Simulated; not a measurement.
# V4Se4F20, LDA +U: a self-consistent calculation at fixed positions

Program: an electronic-structure code (development build), plane waves with its own PAW datasets. The cell is a slab in vacuum. It was generated, and needn't be a real material.

## Input

Lengths are in Å, energies in eV and positions fractional. Keys for the starting density, mixing and convergence are left out.

```yaml
crystal:
  lattice:
    - [5.493575, 0.0, 0.0]
    - [-0.044135, 4.38403, 0.0]
    - [0.0, 0.0, 34.69111702]
  atoms:
    - { symbol: V, position: [0.995451, 0.503127, 0.45133883] }
    - { symbol: V, position: [0.002171, 0.511525, 0.72850038] }
    - { symbol: V, position: [0.996916, 0.50193, 0.31691901] }
    - { symbol: V, position: [0.995964, 0.506117, 0.58781899] }
    - { symbol: Se, position: [0.315415, 0.083025, 0.24726893] }
    - { symbol: Se, position: [0.323471, 0.09449, 0.52195906] }
    - { symbol: Se, position: [0.704657, 0.917696, 0.38342022] }
    - { symbol: Se, position: [0.681997, 0.921472, 0.65694371] }
    - { symbol: F, position: [0.212762, 0.469497, 0.2450195] }
    - { symbol: F, position: [0.223476, 0.473161, 0.51844022] }
    - { symbol: F, position: [0.773715, 0.53547, 0.38405657] }
    - { symbol: F, position: [0.7746, 0.541298, 0.65973248] }
    - { symbol: F, position: [0.133714, 0.001511, 0.47932268] }
    - { symbol: F, position: [0.142506, 0.999615, 0.75498051] }
    - { symbol: F, position: [0.863222, 0.004374, 0.34332349] }
    - { symbol: F, position: [0.856911, 0.995475, 0.61836716] }
    - { symbol: F, position: [0.858619, 0.015987, 0.42424538] }
    - { symbol: F, position: [0.852322, 0.01062, 0.69786425] }
    - { symbol: F, position: [0.124045, 0.984825, 0.28798227] }
    - { symbol: F, position: [0.142539, 0.985483, 0.56027828] }
    - { symbol: F, position: [0.723262, 0.516168, 0.47800887] }
    - { symbol: F, position: [0.723079, 0.506236, 0.75077351] }
    - { symbol: F, position: [0.280871, 0.504626, 0.34039578] }
    - { symbol: F, position: [0.293777, 0.506502, 0.6150925] }
    - { symbol: F, position: [0.284282, 0.494344, 0.42523526] }
    - { symbol: F, position: [0.282271, 0.508772, 0.69996075] }
    - { symbol: F, position: [0.723413, 0.501876, 0.28992093] }
    - { symbol: F, position: [0.710096, 0.503902, 0.56403473] }
kpoints:
  mp_grid: { grid: [4, 4, 1], shift: [0.5, 0.5, 0.0] }
magnetization:
  spin_polarized: false
scf:
  occupations: { method: fermi_dirac, width: 0.0155 }
  lower_state_search: "off"
hamiltonian:
  pseudopotentials: { kind: paw }
  xc: lda
  hubbard:
    projectors: all-electron-ortho-atomic
    sites: [{ species: V, l: d, u_eff: 5.56 }]
efield:
  axis: 3
  dipole_correction: true
basis:
  ecutwfc: 420
```

## Result

- Free energy: -48811.9301 eV per cell, -1743.2832 eV per atom (its zero depends on the PAW datasets)
- Energy extrapolated to zero smearing: -48811.9292 eV per cell
- Valence electrons: 256
- k-points at the start of the run: 8
- Spin: not polarised

Electrons near each atom are the smooth valence density's integral over a sphere (radii in Å: V 1.40, Se 1.40, F 0.96). The spheres may overlap, only waves up to 11 Å⁻¹ are summed, and the values aren't ionic charges.

| Atom | Electrons |
|---|---|
| V 1 | 12.49 |
| V 2 | 12.50 |
| V 3 | 12.67 |
| V 4 | 12.33 |
| Se 5 | 15.41 |
| Se 6 | 16.08 |
| Se 7 | 16.81 |
| Se 8 | 16.52 |
| F 9 | 6.67 |
| F 10 | 6.72 |
| F 11 | 6.75 |
| F 12 | 6.72 |
| F 13 | 6.69 |
| F 14 | 6.56 |
| F 15 | 6.78 |
| F 16 | 6.77 |
| F 17 | 6.77 |
| F 18 | 6.71 |
| F 19 | 6.69 |
| F 20 | 6.74 |
| F 21 | 6.71 |
| F 22 | 6.70 |
| F 23 | 6.71 |
| F 24 | 6.66 |
| F 25 | 6.68 |
| F 26 | 6.68 |
| F 27 | 6.70 |
| F 28 | 6.70 |

Eigenvalues of the Hubbard occupation matrices (for one spin):

- V 1 3d: 0.04 0.11 0.12 0.34 0.99
- V 2 3d: 0.04 0.13 0.14 0.25 0.99
- V 3 3d: 0.03 0.12 0.12 0.34 0.99
- V 4 3d: 0.02 0.10 0.10 0.39 0.99

Long-wave Fourier components of the smooth valence density, as its integral over the cell times exp(-iG·r), in electrons:

| h k l | d, Å | Re | Im |
|---|---|---|---|
| 0 0 1 | 34.691 | -147 | -3.73 |
| 0 0 2 | 17.346 | -22.1 | -0.17 |
| 0 0 3 | 11.564 | 44.4 | 2.50 |
| 0 0 4 | 8.673 | 20.7 | 1.52 |
| 0 0 5 | 6.938 | -20.6 | -1.40 |
| 0 0 6 | 5.782 | -19.6 | -4.22 |
| 1 0 0 | 5.493 | 49.0 | 1.85 |
| 1 0 1 | 5.426 | -46.6 | -2.58 |
| 1 0 -1 | 5.426 | -9.47 | -12.1 |
| 1 0 2 | 5.237 | -13.3 | 2.74 |
| 1 0 -2 | 5.237 | 1.72 | -10.7 |
| 1 0 3 | 4.962 | 46.7 | 33.8 |
| 1 0 -3 | 4.962 | -25.2 | 55.8 |
| 0 0 7 | 4.956 | 8.30 | 3.85 |

This state isn't known to be the ground state.
